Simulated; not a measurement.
# Cr2Cl6Cs2, PBE +U: a self-consistent calculation at fixed positions

Program: an electronic-structure code (development build), plane waves with its own PAW datasets. The cell is a known structure type with other elements put in, at an estimated volume. It was generated, and needn't be a real material.

## Input

Lengths are in Å, energies in eV and positions fractional. Keys for the starting density, mixing and convergence are left out.

```yaml
crystal:
  lattice:
    - [4.99384757, 0.0, 0.0]
    - [0.0, 4.99384757, 0.0]
    - [0.0, 0.0, 9.98769514]
  atoms:
    - { symbol: Cr, position: [0.0, 0.0, 0.0], spin: 4.0 }
    - { symbol: Cr, position: [0.0, 0.0, 0.5], spin: 4.0 }
    - { symbol: Cl, position: [0.5, 0.0, 0.0] }
    - { symbol: Cl, position: [0.5, 0.0, 0.5] }
    - { symbol: Cl, position: [0.0, 0.5, 0.0] }
    - { symbol: Cl, position: [0.0, 0.5, 0.5] }
    - { symbol: Cl, position: [0.0, 0.0, 0.25] }
    - { symbol: Cl, position: [0.0, 0.0, 0.75] }
    - { symbol: Cs, position: [0.5, 0.5, 0.25] }
    - { symbol: Cs, position: [0.5, 0.5, 0.75] }
kpoints:
  mp_grid: { grid: [4, 4, 2], shift: [0.0, 0.0, 0.5] }
magnetization:
  spin_polarized: true
scf:
  occupations: { method: fermi_dirac, width: 0.0242 }
hamiltonian:
  pseudopotentials: { kind: paw }
  xc: pbe
  hubbard:
    projectors: all-electron-ortho-atomic
    sites: [{ species: Cr, l: d, u_eff: 2.28 }]
basis:
  ecutwfc: 420
```

## Result

- Free energy: -24586.0277 eV per cell, -2458.6028 eV per atom (its zero depends on the PAW datasets)
- Energy extrapolated to zero smearing: -24586.0255 eV per cell
- Valence electrons: 88
- k-points at the start of the run: 6
- Spin: collinear
- Total spin moment of the cell: about 8.0 μB

Electrons near each atom are the smooth valence density's integral over a sphere (radii in Å: Cr 1.40, Cl 1.28, Cs 1.40). The spheres may overlap, only waves up to 11 Å⁻¹ are summed, and the values aren't ionic charges. The spin moments are the program's own, from other spheres that don't overlap.

| Atom | Electrons | Spin moment, μB |
|---|---|---|
| Cr 1 | 12.99 | 3.57 |
| Cr 2 | 12.99 | 3.57 |
| Cl 3 | 6.27 | -0.03 |
| Cl 4 | 6.27 | -0.03 |
| Cl 5 | 6.27 | -0.03 |
| Cl 6 | 6.27 | -0.03 |
| Cl 7 | 6.27 | -0.02 |
| Cl 8 | 6.27 | -0.02 |
| Cs 9 | 6.71 | 0.00 |
| Cs 10 | 6.71 | 0.00 |

Long-wave Fourier components of the smooth valence density, as its integral over the cell times exp(-iG·r), in electrons:

| h k l | d, Å | Re | Im |
|---|---|---|---|
| 0 0 2 | 4.994 | 22.7 | 0.00 |
| 0 1 0 | 4.994 | 22.8 | 0.00 |
| 1 0 0 | 4.994 | 22.8 | 0.00 |
| 0 1 2 | 3.531 | 19.7 | 0.00 |
| 0 1 -2 | 3.531 | 19.7 | 0.00 |
| 1 0 2 | 3.531 | 19.7 | 0.00 |
| 1 0 -2 | 3.531 | 19.7 | 0.00 |
| 1 1 0 | 3.531 | 19.7 | 0.00 |
| 1 -1 0 | 3.531 | 19.7 | 0.00 |
| 1 1 2 | 2.883 | -7.21 | 0.00 |
| 1 1 -2 | 2.883 | -7.21 | 0.00 |
| 1 -1 2 | 2.883 | -7.21 | 0.00 |
| 1 -1 -2 | 2.883 | -7.21 | 0.00 |
| 0 0 4 | 2.497 | 35.5 | 0.00 |

This state isn't known to be the ground state.
